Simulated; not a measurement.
# Li2K2Se2Sr2H2Br2, r2SCAN: a self-consistent calculation at fixed positions

Program: an electronic-structure code (development build), plane waves with its own PAW datasets. The cell is a stack of two films. It was generated, and needn't be a real material.

## Input

Lengths are in Å, energies in eV and positions fractional. Keys for the starting density, mixing and convergence are left out.

```yaml
crystal:
  lattice:
    - [4.32498, -0.004983, -0.00753]
    - [0.004983, -4.323053, 0.00571]
    - [-0.026885, -0.020387, 15.444887]
  atoms:
    - { symbol: Li, position: [0.725834, 0.547932, 0.252931] }
    - { symbol: Li, position: [0.22659, 0.097475, 0.244421] }
    - { symbol: K, position: [0.699207, 0.096283, 0.077815] }
    - { symbol: K, position: [0.262823, 0.580136, 0.401517] }
    - { symbol: Se, position: [0.74124, 0.114715, 0.346334] }
    - { symbol: Se, position: [0.195784, 0.632452, 0.140595] }
    - { symbol: Sr, position: [0.561052, 0.946864, 0.81304] }
    - { symbol: Sr, position: [0.109968, 0.544642, 0.667041] }
    - { symbol: H, position: [0.084227, 0.006412, 0.758887] }
    - { symbol: H, position: [0.602618, 0.441084, 0.727827] }
    - { symbol: Br, position: [0.599964, 0.99337, 0.616261] }
    - { symbol: Br, position: [0.094101, 0.468989, 0.884502] }
kpoints:
  mp_grid: { grid: [4, 4, 2], shift: [0.5, 0.5, 0.5] }
magnetization:
  spin_polarized: false
scf:
  occupations: { method: fermi_dirac }
  lower_state_search: "off"
hamiltonian:
  pseudopotentials: { kind: paw }
  xc: r2scan
basis:
  ecutwfc: 500
```

## Result

- Free energy: -27195.1795 eV per cell, -2266.2650 eV per atom (its zero depends on the PAW datasets)
- Energy extrapolated to zero smearing: -27195.1795 eV per cell
- Valence electrons: 92
- k-points at the start of the run: 16
- Spin: not polarised

Electrons near each atom are the smooth valence density's integral over a sphere (radii in Å: Li 1.40, K 1.40, Se 1.40, Sr 1.40, H 0.66, Br 1.40). The spheres may overlap, only waves up to 11 Å⁻¹ are summed, and the values aren't ionic charges.

| Atom | Electrons |
|---|---|
| Li 1 | 2.76 |
| Li 2 | 2.71 |
| K 3 | 7.86 |
| K 4 | 7.88 |
| Se 5 | 15.14 |
| Se 6 | 15.09 |
| Sr 7 | 8.05 |
| Sr 8 | 8.04 |
| H 9 | 0.69 |
| H 10 | 0.68 |
| Br 11 | 6.19 |
| Br 12 | 6.14 |

Long-wave Fourier components of the smooth valence density, as its integral over the cell times exp(-iG·r), in electrons:

| h k l | d, Å | Re | Im |
|---|---|---|---|
| 0 0 1 | 15.445 | 0.58 | -12.1 |
| 0 0 2 | 7.722 | -17.6 | -1.32 |
| 0 0 3 | 5.148 | 4.68 | -15.6 |
| 1 0 0 | 4.325 | 0.30 | -1.02 |
| 0 1 0 | 4.323 | 0.44 | 2.73 |
| 1 0 -1 | 4.168 | 1.50 | -3.51 |
| 0 1 1 | 4.166 | -6.07 | 4.70 |
| 1 0 1 | 4.161 | 4.51 | -8.75 |
| 0 1 -1 | 4.160 | -0.55 | 4.36 |
| 0 0 4 | 3.861 | -33.6 | -5.64 |
| 1 0 -2 | 3.779 | 12.7 | 3.78 |
| 0 1 2 | 3.776 | 10.6 | 7.65 |
| 0 1 -2 | 3.768 | -13.6 | -10.0 |
| 1 0 2 | 3.768 | -13.3 | -4.96 |

This state isn't known to be the ground state.
